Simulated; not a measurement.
# PdCs2I6, a composed functional: a self-consistent calculation at fixed positions

Program: an electronic-structure code (development build), plane waves with its own PAW datasets. The cell is strained, with displaced atoms. It was generated, and needn't be a real material.

## Input

Lengths are in Å, energies in eV and positions fractional. Keys for the starting density, mixing and convergence are left out.

```yaml
crystal:
  lattice:
    - [-4.688287, 4.549577, 4.744719]
    - [4.520649, -4.445249, 4.4802]
    - [4.611473, 4.368435, -4.643248]
  atoms:
    - { symbol: Pd, position: [0.004159, 0.967342, 0.012749] }
    - { symbol: Cs, position: [0.707144, 0.212616, 0.495969] }
    - { symbol: Cs, position: [0.269453, 0.741945, 0.500823] }
    - { symbol: I, position: [0.753814, 0.728438, 0.53889] }
    - { symbol: I, position: [0.793425, 0.207029, 0.982131] }
    - { symbol: I, position: [0.172069, 0.179381, 0.395729] }
    - { symbol: I, position: [0.218778, 0.807201, 0.007465] }
    - { symbol: I, position: [0.657774, 0.663671, 0.022152] }
    - { symbol: I, position: [0.365269, 0.363183, 0.999814] }
kpoints:
  mp_grid: { grid: [3, 3, 3], shift: [0.0, 0.5, 0.0] }
magnetization:
  spin_polarized: false
scf:
  occupations: { method: fermi_dirac }
  lower_state_search: "off"
hamiltonian:
  pseudopotentials: { kind: paw }
  xc: { exchange: rpbe, correlation: pbe }
basis:
  ecutwfc: 420
```

## Result

- Free energy: -63479.3256 eV per cell, -7053.2584 eV per atom (its zero depends on the PAW datasets)
- Energy extrapolated to zero smearing: -63479.3229 eV per cell
- Valence electrons: 138
- k-points at the start of the run: 14
- Spin: not polarised

Electrons near each atom are the smooth valence density's integral over a sphere (radii in Å: Pd 1.40, Cs 1.40, I 1.40). The spheres may overlap, only waves up to 11 Å⁻¹ are summed, and the values aren't ionic charges.

| Atom | Electrons |
|---|---|
| Pd 1 | 17.34 |
| Cs 2 | 6.71 |
| Cs 3 | 6.70 |
| I 4 | 15.09 |
| I 5 | 15.10 |
| I 6 | 15.18 |
| I 7 | 15.20 |
| I 8 | 15.08 |
| I 9 | 15.09 |

Long-wave Fourier components of the smooth valence density, as its integral over the cell times exp(-iG·r), in electrons:

| h k l | d, Å | Re | Im |
|---|---|---|---|
| 1 0 -1 | 6.605 | 14.0 | 0.57 |
| 1 0 0 | 6.481 | 9.86 | 2.28 |
| 1 -1 0 | 6.431 | 36.3 | -4.29 |
| 0 1 0 | 6.373 | 13.3 | 5.83 |
| 0 1 -1 | 6.339 | 11.0 | 4.80 |
| 0 0 1 | 6.326 | 35.6 | -7.96 |
| 1 1 -1 | 4.609 | 50.0 | 7.42 |
| 1 -1 -1 | 4.563 | 5.44 | 6.13 |
| 1 -1 1 | 4.458 | 4.42 | -10.7 |
| 2 0 -1 | 3.822 | 19.7 | 10.3 |
| 2 -1 -1 | 3.798 | -21.6 | -1.36 |
| 2 -1 0 | 3.744 | -8.01 | -0.50 |
| 1 1 -2 | 3.741 | 19.7 | 0.34 |
| 1 0 -2 | 3.726 | -9.98 | 2.22 |

This state isn't known to be the ground state.
